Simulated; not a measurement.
# CsS3Mn5, PBE: a self-consistent calculation at fixed positions

Program: an electronic-structure code (development build), plane waves with its own PAW datasets. The cell is a known structure type with other elements put in, then strained and with its atoms displaced. It was generated, and needn't be a real material.

## Input

Lengths are in Å, energies in eV and positions fractional. Keys for the starting density, mixing and convergence are left out.

```yaml
crystal:
  lattice:
    - [3.930546, 0.006353, 0.007922]
    - [0.006353, 3.882491, 0.016295]
    - [0.020759, 0.042702, 10.246712]
  atoms:
    - { symbol: Cs, position: [0.541633, 0.445073, 0.508352] }
    - { symbol: S, position: [0.544392, 0.444192, 0.990615] }
    - { symbol: Mn, position: [0.951958, 0.990968, 0.973238] }
    - { symbol: Mn, position: [0.023892, 0.402396, 0.20107] }
    - { symbol: Mn, position: [0.44803, 0.989862, 0.20055] }
    - { symbol: Mn, position: [0.95953, 0.482559, 0.807091] }
    - { symbol: Mn, position: [0.545228, 0.925612, 0.792316] }
    - { symbol: S, position: [0.028098, 0.011467, 0.323283] }
    - { symbol: S, position: [0.962642, 0.02163, 0.679005] }
kpoints:
  mp_grid: { grid: [5, 5, 2], shift: [0.5, 0.5, 0.0] }
magnetization:
  spin_polarized: false
scf:
  occupations: { method: fermi_dirac }
  lower_state_search: "off"
hamiltonian:
  pseudopotentials: { kind: paw }
  xc: pbe
basis:
  ecutwfc: 420
```

## Result

- Free energy: -27867.5538 eV per cell, -3096.3949 eV per atom (its zero depends on the PAW datasets)
- Energy extrapolated to zero smearing: -27867.2801 eV per cell
- Valence electrons: 102
- k-points at the start of the run: 26
- Spin: not polarised

Electrons near each atom are the smooth valence density's integral over a sphere (radii in Å: Cs 1.40, S 1.32, Mn 1.40). The spheres may overlap, only waves up to 11 Å⁻¹ are summed, and the values aren't ionic charges.

| Atom | Electrons |
|---|---|
| Cs 1 | 6.79 |
| S 2 | 5.23 |
| Mn 3 | 14.42 |
| Mn 4 | 14.86 |
| Mn 5 | 14.69 |
| Mn 6 | 14.77 |
| Mn 7 | 14.87 |
| S 8 | 5.89 |
| S 9 | 5.74 |

Long-wave Fourier components of the smooth valence density, as its integral over the cell times exp(-iG·r), in electrons:

| h k l | d, Å | Re | Im |
|---|---|---|---|
| 0 0 1 | 10.246 | 24.5 | 3.15 |
| 0 0 2 | 5.123 | -25.3 | 4.39 |
| 1 0 0 | 3.930 | 11.3 | 6.74 |
| 0 1 0 | 3.882 | 12.5 | -5.01 |
| 1 0 1 | 3.675 | -3.32 | 4.15 |
| 1 0 -1 | 3.665 | 23.1 | 2.65 |
| 0 1 1 | 3.641 | -0.85 | -0.95 |
| 0 1 -1 | 3.620 | 17.8 | 1.56 |
| 0 0 3 | 3.416 | -20.4 | 6.77 |
| 1 0 2 | 3.124 | -5.24 | 8.81 |
| 1 0 -2 | 3.112 | 7.70 | -0.92 |
| 0 1 2 | 3.107 | -5.81 | 0.46 |
| 0 1 -2 | 3.082 | 4.65 | -0.03 |
| 1 1 0 | 2.767 | -18.5 | -10.0 |

This state isn't known to be the ground state.
